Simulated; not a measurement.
# Ho2Ag2Sn2, r2SCAN +U: a self-consistent calculation at fixed positions

Program: an electronic-structure code (development build), plane waves with its own PAW datasets. The cell is strained, with displaced atoms. It was generated, and needn't be a real material.

## Input

Lengths are in Å, energies in eV and positions fractional. Keys for the starting density, mixing and convergence are left out.

```yaml
crystal:
  lattice:
    - [2.417483, 4.205646, 0.039145]
    - [-2.356304, 4.170325, 0.02219]
    - [0.026554, 0.05546, 7.318984]
  atoms:
    - { symbol: Ho, position: [0.899224, 0.097369, 0.008574] }
    - { symbol: Ho, position: [0.040344, 0.99487, 0.529455] }
    - { symbol: Ag, position: [0.353166, 0.399996, 0.665942] }
    - { symbol: Ag, position: [0.62493, 0.721458, 0.17421] }
    - { symbol: Sn, position: [0.319198, 0.300625, 0.335119] }
    - { symbol: Sn, position: [0.593383, 0.681699, 0.806747] }
kpoints:
  mp_grid: { grid: [4, 5, 3], shift: [0.5, 0.0, 0.0] }
magnetization:
  spin_polarized: false
scf:
  occupations: { method: fermi_dirac, width: 0.0467 }
  lower_state_search: "off"
hamiltonian:
  pseudopotentials: { kind: paw }
  xc: r2scan
  hubbard:
    projectors: all-electron-ortho-atomic
    sites: [{ species: Ag, l: d, u_eff: 6.3 }]
basis:
  ecutwfc: 500
```

## Result

- Free energy: -49940.5122 eV per cell, -8323.4187 eV per atom (its zero depends on the PAW datasets)
- Energy extrapolated to zero smearing: -49940.3575 eV per cell
- Valence electrons: 108
- k-points at the start of the run: 30
- Spin: not polarised

Electrons near each atom are the smooth valence density's integral over a sphere (radii in Å: Ho 1.40, Ag 1.40, Sn 1.40). The spheres may overlap, only waves up to 11 Å⁻¹ are summed, and the values aren't ionic charges.

| Atom | Electrons |
|---|---|
| Ho 1 | 18.90 |
| Ho 2 | 18.97 |
| Ag 3 | 18.48 |
| Ag 4 | 18.25 |
| Sn 5 | 12.48 |
| Sn 6 | 12.54 |

Eigenvalues of the Hubbard occupation matrices (for one spin):

- Ag 3 4d: 0.97 0.98 0.98 0.99 0.99
- Ag 4 4d: 0.98 0.98 0.98 0.99 0.99

Long-wave Fourier components of the smooth valence density, as its integral over the cell times exp(-iG·r), in electrons:

| h k l | d, Å | Re | Im |
|---|---|---|---|
| 0 0 1 | 7.318 | -2.54 | 3.00 |
| 1 1 0 | 4.187 | 14.4 | -3.75 |
| 1 0 0 | 4.173 | -4.22 | 0.49 |
| 0 1 0 | 4.121 | 6.77 | -3.13 |
| 0 0 2 | 3.659 | 2.14 | -16.7 |
| 1 1 1 | 3.658 | -8.02 | -1.62 |
| 1 0 1 | 3.647 | 4.41 | 29.1 |
| 1 1 -1 | 3.611 | 7.47 | -29.4 |
| 1 0 -1 | 3.604 | -10.9 | 29.6 |
| 0 1 1 | 3.593 | 5.54 | 2.38 |
| 0 1 -1 | 3.589 | -1.09 | 15.7 |
| 1 1 2 | 2.776 | 33.5 | -5.59 |
| 1 0 2 | 2.770 | 38.0 | 5.12 |
| 0 1 2 | 2.738 | 36.1 | -11.7 |

This state isn't known to be the ground state.
